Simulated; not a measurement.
# ReBr6K2, a composed functional: a self-consistent calculation at fixed positions

Program: an electronic-structure code (development build), plane waves with its own PAW datasets. The cell is strained, with displaced atoms. It was generated, and needn't be a real material.

## Input

Lengths are in Å, energies in eV and positions fractional. Keys for the starting density, mixing and convergence are left out.

```yaml
crystal:
  lattice:
    - [0.050845, 5.361863, 5.311726]
    - [5.150677, 0.105903, 5.256669]
    - [5.115344, 5.271473, 0.141235]
  atoms:
    - { symbol: Re, position: [0.002333, 0.986459, 0.009236] }
    - { symbol: Br, position: [0.74198, 0.222299, 0.244613] }
    - { symbol: Br, position: [0.262476, 0.759857, 0.238317] }
    - { symbol: Br, position: [0.232635, 0.755718, 0.768609] }
    - { symbol: Br, position: [0.759871, 0.249981, 0.747814] }
    - { symbol: Br, position: [0.243626, 0.21529, 0.75895] }
    - { symbol: Br, position: [0.760412, 0.743382, 0.236104] }
    - { symbol: K, position: [0.250991, 0.256284, 0.238965] }
    - { symbol: K, position: [0.774541, 0.733228, 0.760838] }
kpoints:
  mp_grid: { grid: [3, 3, 3], shift: [0.5, 0.0, 0.5] }
magnetization:
  spin_polarized: false
scf:
  occupations: { method: fermi_dirac }
  lower_state_search: "off"
hamiltonian:
  pseudopotentials: { kind: paw }
  xc: { exchange: slater, correlation: lda }
basis:
  ecutwfc: 420
```

## Result

- Free energy: -29770.9580 eV per cell, -3307.8842 eV per atom (its zero depends on the PAW datasets)
- Energy extrapolated to zero smearing: -29770.8055 eV per cell
- Valence electrons: 75
- k-points at the start of the run: 14
- Spin: not polarised

Electrons near each atom are the smooth valence density's integral over a sphere (radii in Å: Re 1.40, Br 1.40, K 1.40). The spheres may overlap, only waves up to 11 Å⁻¹ are summed, and the values aren't ionic charges.

| Atom | Electrons |
|---|---|
| Re 1 | 13.59 |
| Br 2 | 6.14 |
| Br 3 | 6.05 |
| Br 4 | 6.15 |
| Br 5 | 6.04 |
| Br 6 | 6.12 |
| Br 7 | 6.08 |
| K 8 | 7.78 |
| K 9 | 7.78 |

Long-wave Fourier components of the smooth valence density, as the integral over the cell of the density times exp(-iG·r), in electrons:

| h k l | d, Å | Re | Im |
|---|---|---|---|
| 1 1 1 | 6.110 | 14.0 | 0.54 |
| 1 0 0 | 6.030 | 14.5 | -0.22 |
| 0 1 0 | 5.950 | 13.9 | 1.23 |
| 0 0 1 | 5.895 | 15.5 | -0.71 |
| 1 0 1 | 5.261 | 8.45 | 0.95 |
| 1 1 0 | 5.210 | 8.27 | 0.79 |
| 0 1 1 | 5.107 | 8.34 | 1.20 |
| 2 1 1 | 3.773 | 13.5 | 0.00 |
| 1 2 1 | 3.678 | 14.3 | -3.22 |
| 1 1 2 | 3.669 | 13.6 | -0.24 |
| 1 -1 0 | 3.660 | 13.3 | -3.14 |
| 0 1 -1 | 3.635 | 13.4 | 2.31 |
| 1 0 -1 | 3.617 | 13.6 | -2.08 |
| 2 1 2 | 3.201 | 12.4 | -0.55 |

This state isn't known to be the ground state.
